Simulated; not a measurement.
# CH4, a composed functional: a self-consistent calculation at fixed positions

Program: an electronic-structure code (development build), plane waves with its own PAW datasets. The system is an isolated atom, molecule or cluster in a periodic box.

## Input

Lengths are in Å, energies in eV and positions fractional. Keys for the starting density, mixing and convergence are left out.

```yaml
crystal:
  lattice:
    - [12.353749, 0.0, 0.0]
    - [0.0, 12.173797, 0.0]
    - [0.0, 0.0, 12.405534]
  atoms:
    - { symbol: C, position: [0.494047312, 0.481339968, 0.518970231] }
    - { symbol: H, position: [0.543155345, 0.436170389, 0.428022668] }
    - { symbol: H, position: [0.490724207, 0.563829611, 0.481547195] }
    - { symbol: H, position: [0.570183114, 0.480142051, 0.571977332] }
    - { symbol: H, position: [0.429816886, 0.437447906, 0.543513374] }
kpoints:
  mp_grid: { grid: [1, 1, 1], shift: [0.0, 0.0, 0.0] }
magnetization:
  spin_polarized: false
scf:
  occupations: { method: fermi_dirac }
  lower_state_search: "off"
hamiltonian:
  pseudopotentials: { kind: paw }
  xc: { exchange: r2scan, correlation: pbesol }
basis:
  ecutwfc: 500
```

## Result

- Free energy: -317.1279 eV per cell, -63.4256 eV per atom (its zero depends on the PAW datasets)
- Energy extrapolated to zero smearing: -317.1279 eV per cell
- Valence electrons: 8
- k-points at the start of the run: 1
- Spin: not polarised

Electrons near each atom are the smooth valence density's integral over a sphere (radii in Å: C 1.06, H 0.66). The spheres may overlap, only waves up to 11 Å⁻¹ are summed, and the values aren't ionic charges.

| Atom | Electrons |
|---|---|
| C 1 | 4.36 |
| H 2 | 0.62 |
| H 3 | 0.85 |
| H 4 | 0.81 |
| H 5 | 0.98 |

Long-wave Fourier components of the smooth valence density, as its integral over the cell times exp(-iG·r), in electrons:

| h k l | d, Å | Re | Im |
|---|---|---|---|
| 0 0 1 | 12.405 | -7.51 | 0.60 |
| 1 0 0 | 12.354 | -7.56 | 0.06 |
| 0 1 0 | 12.174 | -7.50 | -0.96 |
| 1 0 1 | 8.754 | 7.15 | -0.56 |
| 1 0 -1 | 8.754 | 7.06 | 0.53 |
| 0 1 1 | 8.689 | 7.11 | 0.27 |
| 0 1 -1 | 8.689 | 6.99 | 1.47 |
| 1 1 0 | 8.671 | 7.11 | 0.81 |
| 1 -1 0 | 8.671 | 7.07 | -0.94 |
| 1 1 1 | 7.107 | -6.76 | -0.29 |
| 1 1 -1 | 7.107 | -6.59 | -1.26 |
| 1 -1 1 | 7.107 | -6.64 | 1.42 |
| 1 -1 -1 | 7.107 | -6.68 | 0.22 |
| 0 0 2 | 6.203 | 6.21 | -1.08 |

This state isn't known to be the ground state.
